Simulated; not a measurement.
# V2Cl2O2, a composed functional: a self-consistent calculation at fixed positions

Program: an electronic-structure code (development build), plane waves with its own PAW datasets. The cell is strained, with displaced atoms. It was generated, and needn't be a real material.

## Input

Lengths are in Å, energies in eV and positions fractional. Keys for the starting density, mixing and convergence are left out.

```yaml
crystal:
  lattice:
    - [3.739078, -0.070769, -0.137707]
    - [-0.061782, 3.208549, 0.051537]
    - [-0.288166, 0.123532, 7.999391]
  atoms:
    - { symbol: V, position: [0.926427, 0.490627, 0.11727] }
    - { symbol: V, position: [0.467858, 0.027046, 0.872205] }
    - { symbol: Cl, position: [0.987535, 0.950233, 0.34205] }
    - { symbol: Cl, position: [0.542153, 0.485848, 0.649282] }
    - { symbol: O, position: [0.99913, 0.980904, 0.943772] }
    - { symbol: O, position: [0.483144, 0.522616, 0.026149] }
kpoints:
  mp_grid: { grid: [3, 4, 1], shift: [0, 0, 0] }
magnetization:
  spin_polarized: false
scf:
  occupations: { method: fermi_dirac }
hamiltonian:
  pseudopotentials: { kind: paw }
  xc: { exchange: pbe, correlation: pbe, exx: { coeff: 0.292 } }
basis:
  ecutwfc: 420
```

## Result

The hybrid ran on the mesh above. Its free energy and density were then corrected to a 5×6×3 mesh, by adding the change that a PBE run showed between the two meshes.

- Free energy: -9122.6496 eV per cell, -1520.4416 eV per atom (its zero depends on the PAW datasets)
- Valence electrons: 52
- k-points at the start of the run: 7
- Spin: not polarised

Electrons near each atom are the smooth valence density's integral over a sphere (radii in Å: V 1.40, Cl 1.28, O 0.95). The spheres may overlap, only waves up to 11 Å⁻¹ are summed, and the values aren't ionic charges.

| Atom | Electrons |
|---|---|
| V 1 | 12.62 |
| V 2 | 12.65 |
| Cl 3 | 6.27 |
| Cl 4 | 6.28 |
| O 5 | 5.80 |
| O 6 | 5.86 |

Long-wave Fourier components of the smooth valence density, as its integral over the cell times exp(-iG·r), in electrons:

| h k l | d, Å | Re | Im |
|---|---|---|---|
| 0 0 1 | 7.981 | 20.9 | 1.44 |
| 0 0 2 | 3.990 | 6.00 | 1.53 |
| 1 0 0 | 3.730 | -0.55 | 3.42 |
| 1 0 -1 | 3.476 | -3.58 | 16.6 |
| 1 0 1 | 3.289 | 3.11 | -14.9 |
| 0 1 0 | 3.206 | -0.22 | 0.12 |
| 0 1 1 | 3.006 | 1.41 | 7.27 |
| 0 1 -1 | 2.945 | -2.11 | -8.38 |
| 1 0 -2 | 2.828 | -5.70 | 4.36 |
| 0 0 3 | 2.660 | 1.45 | 1.12 |
| 1 0 2 | 2.632 | 5.05 | -5.23 |
| 0 1 2 | 2.536 | -2.17 | 23.3 |
| 1 -1 0 | 2.476 | -0.66 | -6.41 |
| 0 1 -2 | 2.464 | -1.57 | -21.4 |

A later search on this cell and these settings reached a state 94 meV per atom lower, so the state above isn't the ground state.
